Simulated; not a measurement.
# Ag2Se4Al2, revPBE: a self-consistent calculation at fixed positions

Program: an electronic-structure code (development build), plane waves with its own PAW datasets. The cell is strained, with displaced atoms. It was generated, and needn't be a real material.

## Input

Lengths are in Å, energies in eV and positions fractional. Keys for the starting density, mixing and convergence are left out.

```yaml
crystal:
  lattice:
    - [0.031515, 5.976754, 0.004874]
    - [5.972298, 0.031515, 0.017754]
    - [2.985885, 2.999736, -5.368764]
  atoms:
    - { symbol: Ag, position: [0.040561, 0.997161, 0.967437] }
    - { symbol: Ag, position: [0.7613, 0.236603, 0.499823] }
    - { symbol: Se, position: [0.398121, 0.396241, 0.7168] }
    - { symbol: Se, position: [0.609113, 0.12632, 0.246087] }
    - { symbol: Se, position: [0.862937, 0.828054, 0.749585] }
    - { symbol: Se, position: [0.129442, 0.637315, 0.246775] }
    - { symbol: Al, position: [0.527086, 0.506038, 0.012952] }
    - { symbol: Al, position: [0.232131, 0.700856, 0.519877] }
kpoints:
  mp_grid: { grid: [4, 4, 4], shift: [0.0, 0.5, 0.5] }
magnetization:
  spin_polarized: false
scf:
  occupations: { method: fermi_dirac, width: 0.0166 }
  lower_state_search: "off"
hamiltonian:
  pseudopotentials: { kind: paw }
  xc: revpbe
basis:
  ecutwfc: 420
```

## Result

- Free energy: -38168.9936 eV per cell, -4771.1242 eV per atom (its zero depends on the PAW datasets)
- Energy extrapolated to zero smearing: -38168.9936 eV per cell
- Valence electrons: 108
- k-points at the start of the run: 32
- Spin: not polarised

Electrons near each atom are the smooth valence density's integral over a sphere (radii in Å: Ag 1.40, Se 1.40, Al 1.40). The spheres may overlap, only waves up to 11 Å⁻¹ are summed, and the values aren't ionic charges.

| Atom | Electrons |
|---|---|
| Ag 1 | 18.14 |
| Ag 2 | 18.18 |
| Se 3 | 15.24 |
| Se 4 | 15.12 |
| Se 5 | 15.29 |
| Se 6 | 15.23 |
| Al 7 | 2.26 |
| Al 8 | 2.23 |

Long-wave Fourier components of the smooth valence density, as the integral over the cell of the density times exp(-iG·r), in electrons:

| h k l | d, Å | Re | Im |
|---|---|---|---|
| 0 0 1 | 5.380 | -2.64 | 3.09 |
| 0 1 0 | 5.235 | 11.8 | -10.0 |
| 1 0 0 | 5.228 | 12.3 | 11.8 |
| 1 0 1 | 5.221 | 12.2 | -14.1 |
| 0 1 1 | 5.208 | 12.2 | 15.2 |
| 1 1 1 | 4.247 | 0.81 | -4.87 |
| 1 -1 0 | 4.202 | -0.59 | -6.68 |
| 1 1 0 | 3.342 | 27.1 | 42.3 |
| 1 1 2 | 3.325 | 34.8 | -43.0 |
| 1 -1 1 | 3.317 | 25.9 | 42.4 |
| 1 -1 -1 | 3.307 | 22.8 | -54.1 |
| 0 1 -1 | 3.083 | 16.0 | 15.4 |
| 1 0 -1 | 3.078 | 14.8 | -16.2 |
| 1 0 2 | 3.073 | 12.3 | 17.0 |

This state isn't known to be the ground state.
